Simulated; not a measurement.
# Mg4Te7Sb, PBE: a self-consistent calculation at fixed positions

Program: an electronic-structure code (development build), plane waves with its own PAW datasets. The cell is a crystal's, with a point defect. It was generated, and needn't be a real material.

## Input

Lengths are in Å, energies in eV and positions fractional. Keys for the starting density, mixing and convergence are left out.

```yaml
crystal:
  lattice:
    - [6.90224, 0.000613, 0.003595]
    - [0.000613, 6.89893, 0.001497]
    - [0.003595, 0.001497, 6.907691]
  atoms:
    - { symbol: Mg, position: [0.986639, 0.98065, 0.992298] }
    - { symbol: Mg, position: [0.502592, 0.999691, 0.492317] }
    - { symbol: Mg, position: [0.470334, 0.519386, 0.01686] }
    - { symbol: Mg, position: [0.949689, 0.531592, 0.520373] }
    - { symbol: Te, position: [0.373102, 0.424895, 0.426857] }
    - { symbol: Te, position: [0.104183, 0.620856, 0.912117] }
    - { symbol: Te, position: [0.878799, 0.067727, 0.599544] }
    - { symbol: Te, position: [0.607199, 0.890965, 0.095729] }
    - { symbol: Te, position: [0.606829, 0.612633, 0.555656] }
    - { symbol: Te, position: [0.951695, 0.378857, 0.111523] }
    - { symbol: Sb, position: [0.140116, 0.869051, 0.341199] }
    - { symbol: Te, position: [0.378851, 0.135511, 0.877774] }
kpoints:
  mp_grid: { grid: [3, 3, 3], shift: [0.5, 0.5, 0.0] }
magnetization:
  spin_polarized: false
scf:
  occupations: { method: gaussian, width: 0.0573 }
  lower_state_search: "off"
hamiltonian:
  pseudopotentials: { kind: paw }
  xc: pbe
basis:
  ecutwfc: 420
```

## Result

- Free energy: -63040.2314 eV per cell, -5253.3526 eV per atom (its zero depends on the PAW datasets)
- Energy extrapolated to zero smearing: -63040.2284 eV per cell
- Valence electrons: 167
- k-points at the start of the run: 14
- Spin: not polarised

Electrons near each atom are the smooth valence density's integral over a sphere (radii in Å: Mg 1.40, Te 1.40, Sb 1.40). The spheres may overlap, only waves up to 11 Å⁻¹ are summed, and the values aren't ionic charges.

| Atom | Electrons |
|---|---|
| Mg 1 | 9.08 |
| Mg 2 | 8.98 |
| Mg 3 | 8.88 |
| Mg 4 | 9.01 |
| Te 5 | 14.46 |
| Te 6 | 14.41 |
| Te 7 | 14.15 |
| Te 8 | 14.18 |
| Te 9 | 14.59 |
| Te 10 | 14.32 |
| Sb 11 | 13.12 |
| Te 12 | 14.14 |

Long-wave Fourier components of the smooth valence density, as its integral over the cell times exp(-iG·r), in electrons:

| h k l | d, Å | Re | Im |
|---|---|---|---|
| 0 0 1 | 6.908 | 0.06 | -4.00 |
| 1 0 0 | 6.902 | 0.88 | -5.04 |
| 0 1 0 | 6.899 | -1.38 | 8.96 |
| 1 0 1 | 4.885 | 6.36 | -9.57 |
| 0 1 1 | 4.882 | 10.3 | 0.66 |
| 0 1 -1 | 4.880 | -1.34 | -5.13 |
| 1 0 -1 | 4.880 | 12.6 | -7.36 |
| 1 1 0 | 4.880 | -3.55 | 6.99 |
| 1 -1 0 | 4.879 | 2.47 | 6.80 |
| 1 1 1 | 3.988 | -19.2 | 0.31 |
| 1 -1 1 | 3.986 | -7.22 | 7.39 |
| 1 -1 -1 | 3.984 | -17.7 | -1.18 |
| 1 1 -1 | 3.984 | -4.90 | 6.87 |
| 0 0 2 | 3.454 | 53.7 | -1.70 |

This state isn't known to be the ground state.
